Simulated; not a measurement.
# Rh3LuB, r2SCAN: a self-consistent calculation at fixed positions

Program: an electronic-structure code (development build), plane waves with its own PAW datasets. The cell is strained, with displaced atoms. It was generated, and needn't be a real material.

## Input

Lengths are in Å, energies in eV and positions fractional. Keys for the starting density, mixing and convergence are left out.

```yaml
crystal:
  lattice:
    - [4.192909, -0.038619, 0.004017]
    - [-0.038619, 4.128823, 0.135721]
    - [0.004017, 0.135721, 4.159457]
  atoms:
    - { symbol: Rh, position: [0.015352, 0.474723, 0.472057] }
    - { symbol: Rh, position: [0.506563, 0.985841, 0.546915] }
    - { symbol: Rh, position: [0.554259, 0.496126, 0.985477] }
    - { symbol: Lu, position: [0.993121, 0.977318, 0.987269] }
    - { symbol: B, position: [0.5059, 0.534243, 0.512645] }
kpoints:
  mp_grid: { grid: [4, 5, 4], shift: [0.0, 0.5, 0.5] }
magnetization:
  spin_polarized: false
scf:
  occupations: { method: fermi_dirac }
  lower_state_search: "off"
hamiltonian:
  pseudopotentials: { kind: paw }
  xc: r2scan
basis:
  ecutwfc: 500
```

## Result

- Free energy: -34149.5741 eV per cell, -6829.9148 eV per atom (its zero depends on the PAW datasets)
- Energy extrapolated to zero smearing: -34149.5203 eV per cell
- Valence electrons: 79
- k-points at the start of the run: 40
- Spin: not polarised

Electrons near each atom are the smooth valence density's integral over a sphere (radii in Å: Rh 1.40, Lu 1.40, B 1.15). The spheres may overlap, only waves up to 11 Å⁻¹ are summed, and the values aren't ionic charges.

| Atom | Electrons |
|---|---|
| Rh 1 | 16.50 |
| Rh 2 | 16.65 |
| Rh 3 | 16.60 |
| Lu 4 | 23.03 |
| B 5 | 3.60 |

Long-wave Fourier components of the smooth valence density, as its integral over the cell times exp(-iG·r), in electrons:

| h k l | d, Å | Re | Im |
|---|---|---|---|
| 1 0 0 | 4.192 | 5.57 | 4.68 |
| 0 0 1 | 4.153 | 5.55 | 4.53 |
| 0 1 0 | 4.122 | 4.85 | 2.06 |
| 0 1 1 | 3.026 | 7.02 | 7.88 |
| 1 -1 0 | 2.967 | 7.38 | -1.12 |
| 1 0 1 | 2.954 | 7.37 | 0.23 |
| 1 0 -1 | 2.946 | 8.75 | 9.42 |
| 1 1 0 | 2.912 | 6.85 | -1.65 |
| 0 1 -1 | 2.834 | 8.31 | -2.48 |
| 1 -1 -1 | 2.467 | 38.6 | -9.14 |
| 1 1 1 | 2.440 | 39.0 | 2.25 |
| 1 -1 1 | 2.364 | 37.8 | -6.79 |
| 1 1 -1 | 2.332 | 37.0 | 0.23 |
| 2 0 0 | 2.096 | 33.4 | -5.35 |

This state isn't known to be the ground state.
